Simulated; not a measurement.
# Re8Sc4, PBE: a self-consistent calculation at fixed positions

Program: an electronic-structure code (development build), plane waves with its own PAW datasets. The cell matches entry 1522214 of the Crystallography Open Database, at 0.992 times its volume per atom.

## Input

Lengths are in Å, energies in eV and positions fractional. Keys for the starting density, mixing and convergence are left out.

```yaml
crystal:
  lattice:
    - [5.25667, 0.0, 0.0]
    - [-2.628335, 4.55241, 0.0]
    - [0.0, 0.0, 8.568642]
  atoms:
    - { symbol: Re, position: [0.0, 0.0, 0.0] }
    - { symbol: Re, position: [0.0, 0.0, 0.5] }
    - { symbol: Sc, position: [0.3333, 0.6667, 0.063] }
    - { symbol: Sc, position: [0.6666, 0.3333, 0.563] }
    - { symbol: Sc, position: [0.3333, 0.6667, 0.437] }
    - { symbol: Sc, position: [0.6667, 0.3334, 0.937] }
    - { symbol: Re, position: [0.833, 0.666, 0.25] }
    - { symbol: Re, position: [0.167, 0.833, 0.75] }
    - { symbol: Re, position: [0.334, 0.167, 0.25] }
    - { symbol: Re, position: [0.167, 0.334, 0.75] }
    - { symbol: Re, position: [0.833, 0.167, 0.25] }
    - { symbol: Re, position: [0.666, 0.833, 0.75] }
kpoints:
  mp_grid: { grid: [4, 4, 2], shift: [0.0, 0.0, 0.0] }
magnetization:
  spin_polarized: false
scf:
  occupations: { method: fermi_dirac }
  lower_state_search: "off"
hamiltonian:
  pseudopotentials: { kind: paw }
  xc: pbe
basis:
  ecutwfc: 420
```

## Result

- Free energy: -95491.6329 eV per cell, -7957.6361 eV per atom (its zero depends on the PAW datasets)
- Energy extrapolated to zero smearing: -95491.4664 eV per cell
- Valence electrons: 164
- k-points at the start of the run: 14
- Spin: not polarised

Electrons near each atom are the smooth valence density's integral over a sphere (radii in Å: Re 1.40, Sc 1.40). The spheres may overlap, only waves up to 11 Å⁻¹ are summed, and the values aren't ionic charges.

| Atom | Electrons |
|---|---|
| Re 1 | 13.93 |
| Re 2 | 13.93 |
| Sc 3 | 9.63 |
| Sc 4 | 9.63 |
| Sc 5 | 9.63 |
| Sc 6 | 9.63 |
| Re 7 | 13.93 |
| Re 8 | 13.93 |
| Re 9 | 13.93 |
| Re 10 | 13.93 |
| Re 11 | 13.93 |
| Re 12 | 13.93 |

Long-wave Fourier components of the smooth valence density, as its integral over the cell times exp(-iG·r), in electrons:

| h k l | d, Å | Re | Im |
|---|---|---|---|
| 0 1 0 | 4.552 | 17.2 | 0.00 |
| 1 0 0 | 4.552 | 17.2 | 0.00 |
| 1 -1 0 | 4.552 | 17.2 | -0.01 |
| 0 0 2 | 4.284 | -21.1 | 0.00 |
| 1 0 1 | 4.020 | 7.93 | 0.00 |
| 1 0 -1 | 4.020 | -7.93 | 0.00 |
| 0 1 1 | 4.020 | -7.93 | 0.00 |
| 0 1 -1 | 4.020 | 7.93 | 0.00 |
| 1 -1 1 | 4.020 | -7.93 | 0.00 |
| 1 -1 -1 | 4.020 | 7.93 | 0.00 |
| 0 1 2 | 3.120 | -0.44 | 0.00 |
| 0 1 -2 | 3.120 | -0.44 | 0.00 |
| 1 0 2 | 3.120 | -0.44 | 0.00 |
| 1 0 -2 | 3.120 | -0.44 | 0.00 |

This state isn't known to be the ground state.
